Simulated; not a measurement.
# Si2Se2Zr2, r2SCAN: a self-consistent calculation at fixed positions

Program: an electronic-structure code (development build), plane waves with its own PAW datasets. The cell is a known structure type with other elements put in, at an estimated volume. It was generated, and needn't be a real material.

## Input

Lengths are in Å, energies in eV and positions fractional. Keys for the starting density, mixing and convergence are left out.

```yaml
crystal:
  lattice:
    - [3.624506, 0.0, 0.0]
    - [0.0, 3.624506, 0.0]
    - [0.0, 0.0, 8.23937]
  atoms:
    - { symbol: Si, position: [0.0, 0.0, 0.0] }
    - { symbol: Si, position: [0.5, 0.5, 0.0] }
    - { symbol: Se, position: [0.0, 0.5, 0.622] }
    - { symbol: Se, position: [0.5, 0.0, 0.378] }
    - { symbol: Zr, position: [0.0, 0.5, 0.271] }
    - { symbol: Zr, position: [0.5, 0.0, 0.729] }
kpoints:
  mp_grid: { grid: [5, 5, 3], shift: [0.5, 0.5, 0.5] }
magnetization:
  spin_polarized: false
scf:
  occupations: { method: fermi_dirac, width: 0.123 }
  lower_state_search: "off"
hamiltonian:
  pseudopotentials: { kind: paw }
  xc: r2scan
basis:
  ecutwfc: 500
```

## Result

- Free energy: -20631.4498 eV per cell, -3438.5750 eV per atom (its zero depends on the PAW datasets)
- Energy extrapolated to zero smearing: -20631.4121 eV per cell
- Valence electrons: 64
- k-points at the start of the run: 12
- Spin: not polarised

Electrons near each atom are the smooth valence density's integral over a sphere (radii in Å: Si 1.40, Se 1.40, Zr 1.40). The spheres may overlap, only waves up to 11 Å⁻¹ are summed, and the values aren't ionic charges.

| Atom | Electrons |
|---|---|
| Si 1 | 3.47 |
| Si 2 | 3.47 |
| Se 3 | 15.35 |
| Se 4 | 15.35 |
| Zr 5 | 10.09 |
| Zr 6 | 10.09 |

Long-wave Fourier components of the smooth valence density, as its integral over the cell times exp(-iG·r), in electrons:

| h k l | d, Å | Re | Im |
|---|---|---|---|
| 0 0 1 | 8.239 | -17.7 | 0.00 |
| 0 0 2 | 4.120 | -10.3 | 0.00 |
| 0 1 1 | 3.318 | 0.00 | -3.06 |
| 0 1 -1 | 3.318 | 0.00 | 3.06 |
| 1 0 1 | 3.318 | 0.00 | 3.06 |
| 1 0 -1 | 3.318 | 0.00 | -3.06 |
| 0 0 3 | 2.747 | 19.1 | 0.00 |
| 0 1 2 | 2.721 | 0.00 | 17.8 |
| 0 1 -2 | 2.721 | 0.00 | -17.8 |
| 1 0 2 | 2.721 | 0.00 | -17.8 |
| 1 0 -2 | 2.721 | 0.00 | 17.8 |
| 1 1 0 | 2.563 | -27.9 | 0.00 |
| 1 -1 0 | 2.563 | -27.9 | 0.00 |
| 1 1 1 | 2.447 | 15.7 | 0.00 |

This state isn't known to be the ground state.
